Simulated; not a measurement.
# LaN, PBE: a self-consistent calculation at fixed positions

Program: an electronic-structure code (development build), plane waves with its own PAW datasets. The cell is a known structure type with other elements put in, at an estimated volume. It was generated, and needn't be a real material.

## Input

Lengths are in Å, energies in eV and positions fractional. Keys for the starting density, mixing and convergence are left out.

```yaml
crystal:
  lattice:
    - [0.0, 2.538523, 2.538523]
    - [2.538523, 0.0, 2.538523]
    - [2.538523, 2.538523, 0.0]
  atoms:
    - { symbol: La, position: [0.0, 0.0, 0.0] }
    - { symbol: "N", position: [0.5, 0.5, 0.5] }
kpoints:
  mp_grid: { grid: [6, 6, 6], shift: [0.0, 0.0, 0.0] }
magnetization:
  spin_polarized: false
scf:
  occupations: { method: gaussian, width: 0.0367 }
  lower_state_search: "off"
hamiltonian:
  pseudopotentials: { kind: paw }
  xc: pbe
basis:
  ecutwfc: 420
```

## Result

- Free energy: -6636.3698 eV per cell, -3318.1849 eV per atom (its zero depends on the PAW datasets)
- Energy extrapolated to zero smearing: -6636.3691 eV per cell
- Valence electrons: 16
- k-points at the start of the run: 16
- Spin: not polarised

Electrons near each atom are the smooth valence density's integral over a sphere (radii in Å: La 1.40, N 1.02). The spheres may overlap, only waves up to 11 Å⁻¹ are summed, and the values aren't ionic charges.

| Atom | Electrons |
|---|---|
| La 1 | 8.42 |
| N 2 | 4.83 |

Long-wave Fourier components of the smooth valence density, as its integral over the cell times exp(-iG·r), in electrons:

| h k l | d, Å | Re | Im |
|---|---|---|---|
| 0 0 1 | 2.931 | 0.45 | 0.00 |
| 0 1 0 | 2.931 | 0.45 | 0.00 |
| 1 0 0 | 2.931 | 0.45 | 0.00 |
| 1 1 1 | 2.931 | 0.45 | 0.00 |
| 0 1 1 | 2.538 | 5.96 | 0.00 |
| 1 0 1 | 2.538 | 5.96 | 0.00 |
| 1 1 0 | 2.538 | 5.96 | 0.00 |
| 0 1 -1 | 1.795 | 2.43 | 0.00 |
| 1 0 -1 | 1.795 | 2.43 | 0.00 |
| 1 1 2 | 1.795 | 2.43 | 0.00 |
| 1 2 1 | 1.795 | 2.43 | 0.00 |
| 1 -1 0 | 1.795 | 2.43 | 0.00 |
| 2 1 1 | 1.795 | 2.43 | 0.00 |
| 0 1 2 | 1.531 | -0.85 | 0.00 |

This state isn't known to be the ground state.
